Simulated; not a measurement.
# InNLu3, a composed functional: a self-consistent calculation at fixed positions

Program: an electronic-structure code (development build), plane waves with its own PAW datasets. The cell is a known structure type with other elements put in, at an estimated volume. It was generated, and needn't be a real material.

## Input

Lengths are in Å, energies in eV and positions fractional. Keys for the starting density, mixing and convergence are left out.

```yaml
crystal:
  lattice:
    - [4.733768, 0.0, 0.0]
    - [0.0, 4.733768, 0.0]
    - [0.0, 0.0, 4.733768]
  atoms:
    - { symbol: In, position: [0.0, 0.0, 0.0] }
    - { symbol: "N", position: [0.5, 0.5, 0.5] }
    - { symbol: Lu, position: [0.5, 0.5, 0.0] }
    - { symbol: Lu, position: [0.0, 0.5, 0.5] }
    - { symbol: Lu, position: [0.5, 0.0, 0.5] }
kpoints:
  mp_grid: { grid: [2, 2, 2], shift: [0, 0, 0] }
magnetization:
  spin_polarized: false
scf:
  occupations: { method: fermi_dirac }
hamiltonian:
  pseudopotentials: { kind: paw }
  xc:
    exchange: pbe
    correlation: pbe
    exx: [{ coeff: 0.254, omega: 0.615 }, { coeff: 0.112 }]
basis:
  ecutwfc: 420
```

## Result

The hybrid ran on the mesh above. Its free energy and density were then corrected to a 4×4×4 mesh, by adding the change that a PBE run showed between the two meshes.

- Free energy: -50183.7310 eV per cell, -10036.7462 eV per atom (its zero depends on the PAW datasets)
- Valence electrons: 93
- k-points at the start of the run: 4
- Spin: not polarised

Electrons near each atom are the smooth valence density's integral over a sphere (radii in Å: In 1.40, N 1.02, Lu 1.40). The spheres may overlap, only waves up to 11 Å⁻¹ are summed, and the values aren't ionic charges.

| Atom | Electrons |
|---|---|
| In 1 | 11.58 |
| N 2 | 4.90 |
| Lu 3 | 22.95 |
| Lu 4 | 22.95 |
| Lu 5 | 22.95 |

Long-wave Fourier components of the smooth valence density, as its integral over the cell times exp(-iG·r), in electrons:

| h k l | d, Å | Re | Im |
|---|---|---|---|
| 0 0 1 | 4.734 | -15.0 | 0.00 |
| 0 1 0 | 4.734 | -15.0 | 0.00 |
| 1 0 0 | 4.734 | -15.0 | 0.00 |
| 0 1 1 | 3.347 | -6.12 | 0.00 |
| 0 1 -1 | 3.347 | -6.12 | 0.00 |
| 1 0 1 | 3.347 | -6.12 | 0.00 |
| 1 0 -1 | 3.347 | -6.12 | 0.00 |
| 1 1 0 | 3.347 | -6.12 | 0.00 |
| 1 -1 0 | 3.347 | -6.12 | 0.00 |
| 1 1 1 | 2.733 | 52.3 | 0.00 |
| 1 1 -1 | 2.733 | 52.3 | 0.00 |
| 1 -1 1 | 2.733 | 52.3 | 0.00 |
| 1 -1 -1 | 2.733 | 52.3 | 0.00 |
| 0 0 2 | 2.367 | 52.5 | 0.00 |

This state isn't known to be the ground state.
